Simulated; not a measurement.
# Ga12Y2, a composed functional: a self-consistent calculation at fixed positions

Program: an electronic-structure code (development build), plane waves with its own PAW datasets. The cell is strained, with displaced atoms. It was generated, and needn't be a real material.

## Input

Lengths are in Å, energies in eV and positions fractional. Keys for the starting density, mixing and convergence are left out.

```yaml
crystal:
  lattice:
    - [5.715641, -0.093484, -0.029343]
    - [-0.093484, 6.064767, -0.011245]
    - [-0.037248, -0.014274, 7.529312]
  atoms:
    - { symbol: Ga, position: [0.989258, 0.972384, 0.168885] }
    - { symbol: Ga, position: [0.989145, 0.007374, 0.836817] }
    - { symbol: Ga, position: [0.497882, 0.500108, 0.842753] }
    - { symbol: Ga, position: [0.502113, 0.49277, 0.163146] }
    - { symbol: Ga, position: [0.688093, 0.190685, 0.34433] }
    - { symbol: Ga, position: [0.809002, 0.659101, 0.348236] }
    - { symbol: Ga, position: [0.299059, 0.809154, 0.350608] }
    - { symbol: Ga, position: [0.168315, 0.308435, 0.360017] }
    - { symbol: Ga, position: [0.690833, 0.805698, 0.637572] }
    - { symbol: Ga, position: [0.8258, 0.340782, 0.638385] }
    - { symbol: Ga, position: [0.308671, 0.178792, 0.653069] }
    - { symbol: Ga, position: [0.183746, 0.67342, 0.645802] }
    - { symbol: "Y", position: [0.002431, 0.503425, 0.999822] }
    - { symbol: "Y", position: [0.50658, 0.993219, 0.983295] }
kpoints:
  mp_grid: { grid: [3, 3, 3], shift: [0.0, 0.5, 0.5] }
magnetization:
  spin_polarized: false
scf:
  occupations: { method: fermi_dirac }
  lower_state_search: "off"
hamiltonian:
  pseudopotentials: { kind: paw }
  xc: { exchange: { pbe: 0.87, slater: 0.13 }, correlation: vwn5 }
basis:
  ecutwfc: 420
```

## Result

- Free energy: -53391.5888 eV per cell, -3813.6849 eV per atom (its zero depends on the PAW datasets)
- Energy extrapolated to zero smearing: -53391.5258 eV per cell
- Valence electrons: 178
- k-points at the start of the run: 14
- Spin: not polarised

Electrons near each atom are the smooth valence density's integral over a sphere (radii in Å: Ga 1.40, Y 1.40). The spheres may overlap, only waves up to 11 Å⁻¹ are summed, and the values aren't ionic charges.

| Atom | Electrons |
|---|---|
| Ga 1 | 12.34 |
| Ga 2 | 12.31 |
| Ga 3 | 12.34 |
| Ga 4 | 12.37 |
| Ga 5 | 12.16 |
| Ga 6 | 12.23 |
| Ga 7 | 12.14 |
| Ga 8 | 12.12 |
| Ga 9 | 12.12 |
| Ga 10 | 12.10 |
| Ga 11 | 12.18 |
| Ga 12 | 12.15 |
| Y 13 | 8.94 |
| Y 14 | 8.92 |

Long-wave Fourier components of the smooth valence density, as its integral over the cell times exp(-iG·r), in electrons:

| h k l | d, Å | Re | Im |
|---|---|---|---|
| 0 0 1 | 7.529 | -14.5 | -0.46 |
| 0 1 0 | 6.062 | -4.84 | 1.42 |
| 1 0 0 | 5.713 | 3.53 | 1.87 |
| 0 1 -1 | 4.731 | 1.64 | 0.27 |
| 0 1 1 | 4.713 | 2.94 | 1.27 |
| 1 0 -1 | 4.574 | -5.48 | 1.61 |
| 1 0 1 | 4.529 | -0.86 | -0.26 |
| 1 -1 0 | 4.225 | 13.9 | -2.10 |
| 1 1 0 | 4.093 | 13.6 | -1.41 |
| 0 0 2 | 3.764 | -27.4 | 1.38 |
| 1 -1 -1 | 3.692 | 18.6 | -0.71 |
| 1 -1 1 | 3.677 | 13.1 | 2.06 |
| 1 1 -1 | 3.611 | 15.3 | 9.58 |
| 1 1 1 | 3.581 | 17.7 | 0.63 |

This state isn't known to be the ground state.
